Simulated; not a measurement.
# Eu2Zn2, PBE: a self-consistent calculation at fixed positions

Program: an electronic-structure code (development build), plane waves with its own PAW datasets. The cell matches entry 1524569 of the Crystallography Open Database, at 0.998 times its volume per atom.

## Input

Lengths are in Å, energies in eV and positions fractional. Keys for the starting density, mixing and convergence are left out.

```yaml
crystal:
  lattice:
    - [3.80489377, 3.80489377, 0.0]
    - [0.0, 3.80489377, 3.80489377]
    - [3.80489377, 0.0, 3.80489377]
  atoms:
    - { symbol: Eu, position: [0.0, 0.0, 0.0], spin: 7.0 }
    - { symbol: Eu, position: [0.5, 0.5, 0.5], spin: 7.0 }
    - { symbol: Zn, position: [0.25, 0.25, 0.25], spin: 0.0 }
    - { symbol: Zn, position: [0.75, 0.75, 0.75], spin: 0.0 }
kpoints:
  mp_grid: { grid: [4, 4, 4], shift: [0.0, 0.0, 0.0] }
magnetization:
  spin_polarized: true
scf:
  occupations: { method: fermi_dirac }
hamiltonian:
  pseudopotentials: { kind: paw }
  xc: pbe
basis:
  ecutwfc: 420
```

## Result

- Free energy: -24172.2340 eV per cell, -6043.0585 eV per atom (its zero depends on the PAW datasets)
- Energy extrapolated to zero smearing: -24172.1431 eV per cell
- Valence electrons: 58
- k-points at the start of the run: 8
- Spin: collinear
- Total spin moment of the cell: about 14.2 μB

Electrons near each atom are the smooth valence density's integral over a sphere (radii in Å: Eu 1.40, Zn 1.40). The spheres may overlap, only waves up to 11 Å⁻¹ are summed, and the values aren't ionic charges. The spin moments are the program's own, from other spheres that don't overlap.

| Atom | Electrons | Spin moment, μB |
|---|---|---|
| Eu 1 | 14.80 | 6.80 |
| Eu 2 | 14.80 | 6.80 |
| Zn 3 | 11.09 | 0.04 |
| Zn 4 | 11.09 | 0.04 |

Long-wave Fourier components of the smooth valence density, as its integral over the cell times exp(-iG·r), in electrons:

| h k l | d, Å | Re | Im |
|---|---|---|---|
| 1 0 1 | 3.805 | 4.16 | 0.00 |
| 1 1 0 | 3.805 | 4.16 | 0.00 |
| 0 1 1 | 3.805 | 4.16 | 0.00 |
| 0 1 -1 | 2.691 | 33.3 | 0.00 |
| 1 2 1 | 2.691 | 33.3 | 0.00 |
| 1 -1 0 | 2.691 | 33.3 | 0.00 |
| 2 1 1 | 2.691 | 33.3 | 0.00 |
| 1 0 -1 | 2.691 | 33.3 | 0.00 |
| 1 1 2 | 2.691 | 33.3 | 0.00 |
| 0 2 0 | 2.197 | 0.35 | 0.00 |
| 0 0 2 | 2.197 | 0.35 | 0.00 |
| 2 0 0 | 2.197 | 0.35 | 0.00 |
| 2 2 2 | 2.197 | 0.35 | 0.00 |
| 2 0 2 | 1.902 | 23.3 | 0.00 |

This state isn't known to be the ground state.
